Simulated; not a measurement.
# B2GdCo2, PBE: a self-consistent calculation at fixed positions

Program: an electronic-structure code (development build), plane waves with its own PAW datasets. The cell matches entry 1510995 of the Crystallography Open Database, at 1.033 times its volume per atom.

## Input

Lengths are in Å, energies in eV and positions fractional. Keys for the starting density, mixing and convergence are left out.

```yaml
crystal:
  lattice:
    - [-1.83391613, 1.83391613, 5.00737961]
    - [1.83391613, -1.83391613, 5.00737961]
    - [1.83391613, 1.83391613, -5.00737961]
  atoms:
    - { symbol: B, position: [0.375, 0.375, 0.0] }
    - { symbol: B, position: [0.625, 0.625, 0.0] }
    - { symbol: Gd, position: [0.0, 0.0, 0.0] }
    - { symbol: Co, position: [0.75, 0.25, 0.5] }
    - { symbol: Co, position: [0.25, 0.75, 0.5] }
kpoints:
  mp_grid: { grid: [5, 5, 7], shift: [0.0, 0.0, 0.0] }
magnetization:
  spin_polarized: true
scf:
  occupations: { method: fermi_dirac }
hamiltonian:
  pseudopotentials: { kind: paw }
  xc: pbe
basis:
  ecutwfc: 420
```

## Result

- Free energy: -19897.8716 eV per cell, -3979.5743 eV per atom (its zero depends on the PAW datasets)
- Energy extrapolated to zero smearing: -19897.8108 eV per cell
- Valence electrons: 58
- k-points at the start of the run: 54
- Spin: collinear
- Total spin moment of the cell: about 7.0 μB

Electrons near each atom are the smooth valence density's integral over a sphere (radii in Å: B 1.15, Gd 1.40, Co 1.39). The spheres may overlap, only waves up to 11 Å⁻¹ are summed, and the values aren't ionic charges. The spin moments are the program's own, from other spheres that don't overlap.

| Atom | Electrons | Spin moment, μB |
|---|---|---|
| B 1 | 2.61 | -0.01 |
| B 2 | 2.61 | -0.01 |
| Gd 3 | 15.76 | 6.94 |
| Co 4 | 16.90 | -0.03 |
| Co 5 | 16.90 | -0.03 |

Long-wave Fourier components of the smooth valence density, as its integral over the cell times exp(-iG·r), in electrons:

| h k l | d, Å | Re | Im |
|---|---|---|---|
| 1 1 -1 | 5.007 | -16.0 | 0.00 |
| 0 1 0 | 3.444 | 9.28 | 0.00 |
| 0 1 -1 | 3.444 | 9.28 | 0.00 |
| 1 0 0 | 3.444 | 9.28 | 0.00 |
| 1 0 -1 | 3.444 | 9.28 | 0.00 |
| 0 0 1 | 2.594 | -12.1 | 0.00 |
| 1 -1 0 | 2.594 | -12.1 | 0.00 |
| 2 2 -2 | 2.504 | 29.3 | 0.00 |
| 1 2 -2 | 2.469 | 9.86 | 0.00 |
| 1 2 -1 | 2.469 | 9.86 | 0.00 |
| 2 1 -2 | 2.469 | 9.86 | 0.00 |
| 2 1 -1 | 2.469 | 9.86 | 0.00 |
| 0 2 -1 | 2.303 | 29.2 | 0.00 |
| 1 1 0 | 2.303 | 29.2 | 0.00 |

This state isn't known to be the ground state.
